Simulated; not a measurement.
# CsOH5N, PBE: a self-consistent calculation at fixed positions

Program: an electronic-structure code (development build), plane waves with its own PAW datasets. The system is an isolated atom, molecule or cluster in a periodic box.

## Input

Lengths are in Å, energies in eV and positions fractional. Keys for the starting density, mixing and convergence are left out.

```yaml
crystal:
  lattice:
    - [16.033003, 0.0, 0.0]
    - [0.0, 16.033003, 0.0]
    - [0.0, 0.0, 16.033003]
  atoms:
    - { symbol: Cs, position: [0.5, 0.5, 0.5], spin: 0.6667 }
    - { symbol: O, position: [0.659216575, 0.5, 0.610453398], spin: 0.6667 }
    - { symbol: H, position: [0.661454285, 0.5, 0.670912207], spin: 0.0 }
    - { symbol: H, position: [0.716630474, 0.5, 0.591376729], spin: 0.0 }
    - { symbol: "N", position: [0.334876593, 0.5, 0.614551147], spin: 0.6667 }
    - { symbol: H, position: [0.349890034, 0.5, 0.676373029], spin: 0.0 }
    - { symbol: H, position: [0.299142977, 0.55140145, 0.603222065], spin: 0.0 }
    - { symbol: H, position: [0.299142977, 0.44859855, 0.603222065], spin: 0.0 }
kpoints:
  mp_grid: { grid: [1, 1, 1], shift: [0.0, 0.0, 0.0] }
magnetization:
  spin_polarized: true
scf:
  occupations: { method: fermi_dirac }
hamiltonian:
  pseudopotentials: { kind: paw }
  xc: pbe
basis:
  ecutwfc: 420
total_charge: 1
```

## Result

- Free energy: -6700.4272 eV per cell, -837.5534 eV per atom (its zero depends on the PAW datasets)
- Energy extrapolated to zero smearing: -6700.4272 eV per cell
- Valence electrons: 24
- k-points at the start of the run: 1
- Spin: collinear, with every site's spin moment under 0.01 μB

Electrons near each atom are the smooth valence density's integral over a sphere (radii in Å: Cs 1.40, O 0.95, H 0.66, N 1.02). The spheres may overlap, only waves up to 11 Å⁻¹ are summed, and the values aren't ionic charges.

| Atom | Electrons |
|---|---|
| Cs 1 | 6.67 |
| O 2 | 5.97 |
| H 3 | 1.04 |
| H 4 | 1.04 |
| N 5 | 5.44 |
| H 6 | 0.95 |
| H 7 | 0.95 |
| H 8 | 0.95 |

Long-wave Fourier components of the smooth valence density, as its integral over the cell times exp(-iG·r), in electrons:

| h k l | d, Å | Re | Im |
|---|---|---|---|
| 0 0 1 | 16.033 | -19.5 | 10.3 |
| 0 1 0 | 16.033 | -23.4 | 0.00 |
| 1 0 0 | 16.033 | -15.6 | -0.10 |
| 0 1 1 | 11.337 | 19.0 | -10.1 |
| 0 1 -1 | 11.337 | 19.0 | 10.1 |
| 1 0 1 | 11.337 | 13.4 | -5.13 |
| 1 0 -1 | 11.337 | 13.1 | 5.03 |
| 1 1 0 | 11.337 | 15.2 | 0.03 |
| 1 -1 0 | 11.337 | 15.2 | 0.03 |
| 1 1 1 | 9.257 | -13.0 | 5.10 |
| 1 1 -1 | 9.257 | -12.8 | -4.89 |
| 1 -1 1 | 9.257 | -13.0 | 5.10 |
| 1 -1 -1 | 9.257 | -12.8 | -4.89 |
| 0 0 2 | 8.017 | 8.85 | -14.5 |

This state isn't known to be the ground state.
